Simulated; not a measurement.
# Cu4Se3Na, PBE: a self-consistent calculation at fixed positions

Program: an electronic-structure code (development build), plane waves with its own PAW datasets. The cell is a known structure type with other elements put in, then strained and with its atoms displaced. It was generated, and needn't be a real material.

## Input

Lengths are in Å, energies in eV and positions fractional. Keys for the starting density, mixing and convergence are left out.

```yaml
crystal:
  lattice:
    - [3.957245, 0.052493, 0.009101]
    - [0.052493, 3.911595, 0.04897]
    - [0.022011, 0.11844, 9.369043]
  atoms:
    - { symbol: Cu, position: [0.993745, 0.418212, 0.178211] }
    - { symbol: Cu, position: [0.469934, 0.018621, 0.169789] }
    - { symbol: Cu, position: [0.007402, 0.474154, 0.839744] }
    - { symbol: Cu, position: [0.504749, 0.008783, 0.830136] }
    - { symbol: Se, position: [0.468607, 0.534367, 0.957592] }
    - { symbol: Se, position: [0.004532, 0.942961, 0.30812] }
    - { symbol: Se, position: [0.991136, 0.986296, 0.696148] }
    - { symbol: Na, position: [0.590561, 0.475804, 0.522022] }
kpoints:
  mp_grid: { grid: [5, 5, 2], shift: [0.5, 0.5, 0.0] }
magnetization:
  spin_polarized: false
scf:
  occupations: { method: gaussian, width: 0.0434 }
  lower_state_search: "off"
hamiltonian:
  pseudopotentials: { kind: paw }
  xc: pbe
basis:
  ecutwfc: 420
```

## Result

- Free energy: -44395.2944 eV per cell, -5549.4118 eV per atom (its zero depends on the PAW datasets)
- Energy extrapolated to zero smearing: -44395.2922 eV per cell
- Valence electrons: 133
- k-points at the start of the run: 26
- Spin: not polarised

Electrons near each atom are the smooth valence density's integral over a sphere (radii in Å: Cu 1.40, Se 1.40, Na 1.40). The spheres may overlap, only waves up to 11 Å⁻¹ are summed, and the values aren't ionic charges.

| Atom | Electrons |
|---|---|
| Cu 1 | 18.71 |
| Cu 2 | 18.63 |
| Cu 3 | 19.03 |
| Cu 4 | 19.06 |
| Se 5 | 15.46 |
| Se 6 | 15.32 |
| Se 7 | 15.29 |
| Na 8 | 8.17 |

Long-wave Fourier components of the smooth valence density, as its integral over the cell times exp(-iG·r), in electrons:

| h k l | d, Å | Re | Im |
|---|---|---|---|
| 0 0 1 | 9.367 | 31.3 | 4.32 |
| 0 0 2 | 4.683 | -37.3 | 7.24 |
| 1 0 0 | 3.956 | 7.07 | -0.85 |
| 0 1 0 | 3.910 | 7.10 | -6.21 |
| 1 0 1 | 3.650 | -16.5 | -12.5 |
| 0 1 1 | 3.640 | -15.0 | -8.33 |
| 1 0 -1 | 3.639 | -11.1 | -2.61 |
| 0 1 -1 | 3.576 | -8.42 | -0.33 |
| 0 0 3 | 3.122 | -37.6 | 15.0 |
| 0 1 2 | 3.039 | -40.9 | -2.34 |
| 1 0 2 | 3.028 | -30.0 | 0.61 |
| 1 0 -2 | 3.016 | -32.0 | 4.50 |
| 0 1 -2 | 2.965 | -25.0 | 10.8 |
| 1 1 0 | 2.819 | -17.7 | -6.85 |

This state isn't known to be the ground state.
